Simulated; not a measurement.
# Pd4In4Eu4, a composed functional: a self-consistent calculation at fixed positions

Program: an electronic-structure code (development build), plane waves with its own PAW datasets. The cell is strained, with displaced atoms. It was generated, and needn't be a real material.

## Input

Lengths are in Å, energies in eV and positions fractional. Keys for the starting density, mixing and convergence are left out.

```yaml
crystal:
  lattice:
    - [7.552705, 0.216235, -0.158641]
    - [0.129151, 4.389676, -0.016087]
    - [-0.181035, -0.030737, 8.790272]
  atoms:
    - { symbol: Pd, position: [0.12365, 0.244229, 0.069289] }
    - { symbol: Pd, position: [0.35014, 0.789187, 0.575422] }
    - { symbol: Pd, position: [0.642797, 0.240268, 0.470915] }
    - { symbol: Pd, position: [0.856962, 0.730349, 0.927731] }
    - { symbol: In, position: [0.267896, 0.262726, 0.418567] }
    - { symbol: In, position: [0.268125, 0.752045, 0.863327] }
    - { symbol: In, position: [0.776434, 0.21411, 0.100709] }
    - { symbol: In, position: [0.691084, 0.742354, 0.649056] }
    - { symbol: Eu, position: [0.007287, 0.193797, 0.669858] }
    - { symbol: Eu, position: [0.471605, 0.689315, 0.186437] }
    - { symbol: Eu, position: [0.514243, 0.225988, 0.803054] }
    - { symbol: Eu, position: [0.93768, 0.790525, 0.373306] }
kpoints:
  mp_grid: { grid: [3, 4, 2], shift: [0.5, 0.5, 0.5] }
magnetization:
  spin_polarized: false
scf:
  occupations: { method: fermi_dirac }
  lower_state_search: "off"
hamiltonian:
  pseudopotentials: { kind: paw }
  xc: { exchange: slater, correlation: lda }
basis:
  ecutwfc: 420
```

## Result

- Free energy: -83449.8374 eV per cell, -6954.1531 eV per atom (its zero depends on the PAW datasets)
- Energy extrapolated to zero smearing: -83448.0922 eV per cell
- Valence electrons: 192
- k-points at the start of the run: 12
- Spin: not polarised

Electrons near each atom are the smooth valence density's integral over a sphere (radii in Å: Pd 1.40, In 1.40, Eu 1.40). The spheres may overlap, only waves up to 11 Å⁻¹ are summed, and the values aren't ionic charges.

| Atom | Electrons |
|---|---|
| Pd 1 | 17.07 |
| Pd 2 | 17.40 |
| Pd 3 | 17.26 |
| Pd 4 | 17.17 |
| In 5 | 11.64 |
| In 6 | 11.63 |
| In 7 | 11.60 |
| In 8 | 11.81 |
| Eu 9 | 14.77 |
| Eu 10 | 14.68 |
| Eu 11 | 14.87 |
| Eu 12 | 14.75 |

Long-wave Fourier components of the smooth valence density, as its integral over the cell times exp(-iG·r), in electrons:

| h k l | d, Å | Re | Im |
|---|---|---|---|
| 0 0 1 | 8.784 | -8.48 | 13.7 |
| 1 0 0 | 7.538 | -3.75 | 3.87 |
| 1 0 -1 | 5.841 | 15.5 | 6.37 |
| 1 0 1 | 5.607 | 15.3 | -3.73 |
| 0 0 2 | 4.392 | 18.7 | -6.24 |
| 0 1 0 | 4.384 | 9.03 | -0.71 |
| 0 1 -1 | 3.931 | -1.39 | -5.87 |
| 0 1 1 | 3.914 | -13.5 | 7.12 |
| 1 1 0 | 3.889 | 6.32 | -4.72 |
| 1 0 -2 | 3.865 | 12.9 | -2.96 |
| 2 0 0 | 3.769 | -1.22 | 9.16 |
| 1 0 2 | 3.729 | 8.12 | 5.90 |
| 1 -1 0 | 3.698 | 6.81 | 5.26 |
| 1 1 -1 | 3.591 | -11.0 | -2.60 |

This state isn't known to be the ground state.
